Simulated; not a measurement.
# Sr8Bi4, a composed functional: a self-consistent calculation at fixed positions

Program: an electronic-structure code (development build), plane waves with its own PAW datasets. The cell is a slab in vacuum. It was generated, and needn't be a real material.

## Input

Lengths are in Å, energies in eV and positions fractional. Keys for the starting density, mixing and convergence are left out.

```yaml
crystal:
  lattice:
    - [9.583557, 0.0, 0.0]
    - [0.088589, -7.126817, 0.0]
    - [0.0, 0.0, 21.84141817]
  atoms:
    - { symbol: Sr, position: [0.061103, 0.219312, 0.42424464] }
    - { symbol: Sr, position: [0.196889, 0.758914, 0.57232846] }
    - { symbol: Sr, position: [0.066578, 0.73649, 0.42241532] }
    - { symbol: Sr, position: [0.214542, 0.243283, 0.57777392] }
    - { symbol: Sr, position: [0.42501, 0.986606, 0.43857308] }
    - { symbol: Sr, position: [0.577857, 0.523741, 0.59450936] }
    - { symbol: Sr, position: [0.717748, 0.497986, 0.39304663] }
    - { symbol: Sr, position: [0.839001, 0.002296, 0.56191164] }
    - { symbol: Bi, position: [0.75467, 0.004888, 0.38916887] }
    - { symbol: Bi, position: [0.901648, 0.493815, 0.54439666] }
    - { symbol: Bi, position: [0.377315, 0.498856, 0.45857009] }
    - { symbol: Bi, position: [0.497178, 0.983268, 0.61083113] }
kpoints:
  mp_grid: { grid: [2, 3, 1], shift: [0.0, 0.0, 0.0] }
magnetization:
  spin_polarized: false
scf:
  occupations: { method: fermi_dirac }
  lower_state_search: "off"
hamiltonian:
  pseudopotentials: { kind: paw }
  xc: { exchange: b88, correlation: vwn5 }
efield:
  axis: 3
  dipole_correction: true
basis:
  ecutwfc: 420
```

## Result

- Free energy: -78975.1172 eV per cell, -6581.2598 eV per atom (its zero depends on the PAW datasets)
- Energy extrapolated to zero smearing: -78975.0029 eV per cell
- Valence electrons: 140
- k-points at the start of the run: 4
- Spin: not polarised

Electrons near each atom are the smooth valence density's integral over a sphere (radii in Å: Sr 1.40, Bi 1.40). The spheres may overlap, only waves up to 11 Å⁻¹ are summed, and the values aren't ionic charges.

| Atom | Electrons |
|---|---|
| Sr 1 | 8.06 |
| Sr 2 | 8.08 |
| Sr 3 | 8.07 |
| Sr 4 | 8.06 |
| Sr 5 | 8.00 |
| Sr 6 | 7.99 |
| Sr 7 | 7.97 |
| Sr 8 | 7.99 |
| Bi 9 | 12.96 |
| Bi 10 | 13.02 |
| Bi 11 | 13.00 |
| Bi 12 | 12.98 |

Long-wave Fourier components of the smooth valence density, as its integral over the cell times exp(-iG·r), in electrons:

| h k l | d, Å | Re | Im |
|---|---|---|---|
| 0 0 1 | 21.841 | -120 | -0.51 |
| 0 0 2 | 10.921 | 69.8 | 0.19 |
| 1 0 0 | 9.583 | -3.82 | 4.48 |
| 1 0 1 | 8.775 | 8.82 | -8.52 |
| 1 0 -1 | 8.775 | -6.53 | 6.46 |
| 0 0 3 | 7.280 | -11.7 | 1.05 |
| 1 0 2 | 7.203 | -4.13 | 2.11 |
| 1 0 -2 | 7.203 | 14.0 | -15.8 |
| 0 1 0 | 7.127 | 2.22 | 2.23 |
| 0 1 1 | 6.775 | 0.36 | -1.53 |
| 0 1 -1 | 6.775 | 2.57 | -2.12 |
| 0 1 2 | 5.968 | -8.39 | 0.81 |
| 0 1 -2 | 5.968 | -11.6 | 0.83 |
| 1 0 3 | 5.797 | -7.81 | 11.1 |

This state isn't known to be the ground state.
